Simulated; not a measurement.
# Si7PbNa8, PBE: a self-consistent calculation at fixed positions

Program: an electronic-structure code (development build), plane waves with its own PAW datasets. The cell is a crystal's, with a point defect. It was generated, and needn't be a real material.

## Input

Lengths are in Å, energies in eV and positions fractional. Keys for the starting density, mixing and convergence are left out.

```yaml
crystal:
  lattice:
    - [-0.039591, 6.641519, 0.263687]
    - [6.111532, -3.357518, -0.070566]
    - [-0.816545, 2.93234, -9.316273]
  atoms:
    - { symbol: Si, position: [0.334946, 0.940635, 0.812115] }
    - { symbol: Si, position: [0.218591, 0.587942, 0.671064] }
    - { symbol: Si, position: [0.682137, 0.079831, 0.190761] }
    - { symbol: Si, position: [0.779434, 0.449283, 0.303388] }
    - { symbol: Pb, position: [0.138346, 0.83365, 0.655119] }
    - { symbol: Si, position: [0.925148, 0.651929, 0.865256] }
    - { symbol: Si, position: [0.832309, 0.15252, 0.353052] }
    - { symbol: Si, position: [0.079242, 0.354405, 0.138323] }
    - { symbol: Na, position: [0.672054, 0.315966, 0.642306] }
    - { symbol: Na, position: [0.968574, 0.173997, 0.887834] }
    - { symbol: Na, position: [0.325658, 0.654288, 0.352066] }
    - { symbol: Na, position: [0.019644, 0.827539, 0.156509] }
    - { symbol: Na, position: [0.484524, 0.693638, 0.970706] }
    - { symbol: Na, position: [0.738586, 0.817505, 0.534326] }
    - { symbol: Na, position: [0.489587, 0.269785, 0.039905] }
    - { symbol: Na, position: [0.247531, 0.175375, 0.46342] }
kpoints:
  mp_grid: { grid: [3, 3, 2], shift: [0.0, 0.5, 0.5] }
magnetization:
  spin_polarized: false
scf:
  occupations: { method: fermi_dirac, width: 0.0121 }
  lower_state_search: "off"
hamiltonian:
  pseudopotentials: { kind: paw }
  xc: pbe
basis:
  ecutwfc: 420
```

## Result

- Free energy: -28240.0891 eV per cell, -1765.0056 eV per atom (its zero depends on the PAW datasets)
- Energy extrapolated to zero smearing: -28240.0891 eV per cell
- Valence electrons: 114
- k-points at the start of the run: 9
- Spin: not polarised

Electrons near each atom are the smooth valence density's integral over a sphere (radii in Å: Si 1.40, Pb 1.40, Na 1.40). The spheres may overlap, only waves up to 11 Å⁻¹ are summed, and the values aren't ionic charges.

| Atom | Electrons |
|---|---|
| Si 1 | 3.95 |
| Si 2 | 3.90 |
| Si 3 | 3.79 |
| Si 4 | 3.30 |
| Pb 5 | 13.00 |
| Si 6 | 3.42 |
| Si 7 | 3.73 |
| Si 8 | 3.34 |
| Na 9 | 8.27 |
| Na 10 | 8.29 |
| Na 11 | 8.27 |
| Na 12 | 8.26 |
| Na 13 | 8.27 |
| Na 14 | 8.28 |
| Na 15 | 8.30 |
| Na 16 | 8.26 |

Long-wave Fourier components of the smooth valence density, as its integral over the cell times exp(-iG·r), in electrons:

| h k l | d, Å | Re | Im |
|---|---|---|---|
| 0 0 1 | 9.416 | -4.19 | 5.23 |
| 0 1 0 | 6.064 | 6.93 | 7.03 |
| 1 0 0 | 5.703 | 4.44 | -7.02 |
| 1 -1 0 | 5.638 | 0.16 | -7.50 |
| 1 -1 1 | 5.556 | 8.76 | 0.96 |
| 1 0 1 | 5.344 | -3.20 | 6.50 |
| 0 1 -1 | 5.334 | -0.39 | -9.88 |
| 0 1 1 | 4.891 | -5.15 | -1.77 |
| 0 0 2 | 4.708 | 10.2 | -8.33 |
| 1 0 -1 | 4.516 | -2.15 | -0.49 |
| 1 -1 -1 | 4.341 | -6.78 | 9.02 |
| 1 -1 2 | 4.229 | -8.94 | 10.9 |
| 1 0 2 | 4.021 | -9.74 | -1.61 |
| 0 1 -2 | 3.903 | -4.20 | -1.78 |

This state isn't known to be the ground state.
